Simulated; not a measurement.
# O6Cr2, PBE: a self-consistent calculation at fixed positions

Program: an electronic-structure code (development build), plane waves with its own PAW datasets. The cell is strained, with displaced atoms. It was generated, and needn't be a real material.

## Input

Lengths are in Å, energies in eV and positions fractional. Keys for the starting density, mixing and convergence are left out.

```yaml
crystal:
  lattice:
    - [2.43139395, 4.29581589, 0.03853739]
    - [2.44634438, -4.30418303, -0.0362567]
    - [-0.00273502, -0.05019779, -5.79419915]
  atoms:
    - { symbol: O, position: [0.14633054, 0.45652941, 0.74848671] }
    - { symbol: O, position: [0.4519539, 0.14479917, 0.25517166] }
    - { symbol: Cr, position: [0.9214234, 0.11912504, 0.74496047] }
    - { symbol: Cr, position: [0.08318282, 0.88859029, 0.26651673] }
    - { symbol: O, position: [0.86742482, 0.85099901, 0.9898331] }
    - { symbol: O, position: [0.90475381, 0.89010225, 0.49561322] }
    - { symbol: O, position: [0.64294662, 0.17701018, 0.75284807] }
    - { symbol: O, position: [0.21510675, 0.65902547, 0.23566797] }
kpoints:
  mp_grid: { grid: [4, 4, 3], shift: [0.0, 0.0, 0.5] }
magnetization:
  spin_polarized: false
scf:
  occupations: { method: fermi_dirac }
  lower_state_search: "off"
hamiltonian:
  pseudopotentials: { kind: paw }
  xc: pbe
basis:
  ecutwfc: 420
```

## Result

- Free energy: -10155.1633 eV per cell, -1269.3954 eV per atom (its zero depends on the PAW datasets)
- Energy extrapolated to zero smearing: -10155.1603 eV per cell
- Valence electrons: 64
- k-points at the start of the run: 26
- Spin: not polarised

Electrons near each atom are the smooth valence density's integral over a sphere (radii in Å: O 0.95, Cr 1.40). The spheres may overlap, only waves up to 11 Å⁻¹ are summed, and the values aren't ionic charges.

| Atom | Electrons |
|---|---|
| O 1 | 5.89 |
| O 2 | 5.63 |
| Cr 3 | 16.96 |
| Cr 4 | 16.73 |
| O 5 | 5.61 |
| O 6 | 5.84 |
| O 7 | 5.71 |
| O 8 | 5.65 |

Long-wave Fourier components of the smooth valence density, as its integral over the cell times exp(-iG·r), in electrons:

| h k l | d, Å | Re | Im |
|---|---|---|---|
| 0 0 1 | 5.793 | -1.21 | 0.21 |
| 1 -1 0 | 4.300 | 3.94 | -0.33 |
| 0 1 0 | 4.249 | 21.1 | 1.38 |
| 1 0 0 | 4.236 | 22.8 | -0.14 |
| 1 -1 -1 | 3.482 | 24.1 | 1.13 |
| 0 1 1 | 3.439 | 16.6 | -2.23 |
| 1 0 -1 | 3.435 | 14.1 | -2.77 |
| 1 -1 1 | 3.424 | -25.7 | 0.59 |
| 0 1 -1 | 3.414 | -20.7 | 3.82 |
| 1 0 1 | 3.404 | -17.5 | 4.66 |
| 0 0 2 | 2.897 | -26.2 | 1.69 |
| 1 -2 0 | 2.475 | 2.96 | -14.5 |
| 2 -1 0 | 2.467 | 8.83 | 12.6 |
| 1 1 0 | 2.439 | 13.9 | 17.1 |

This state isn't known to be the ground state.
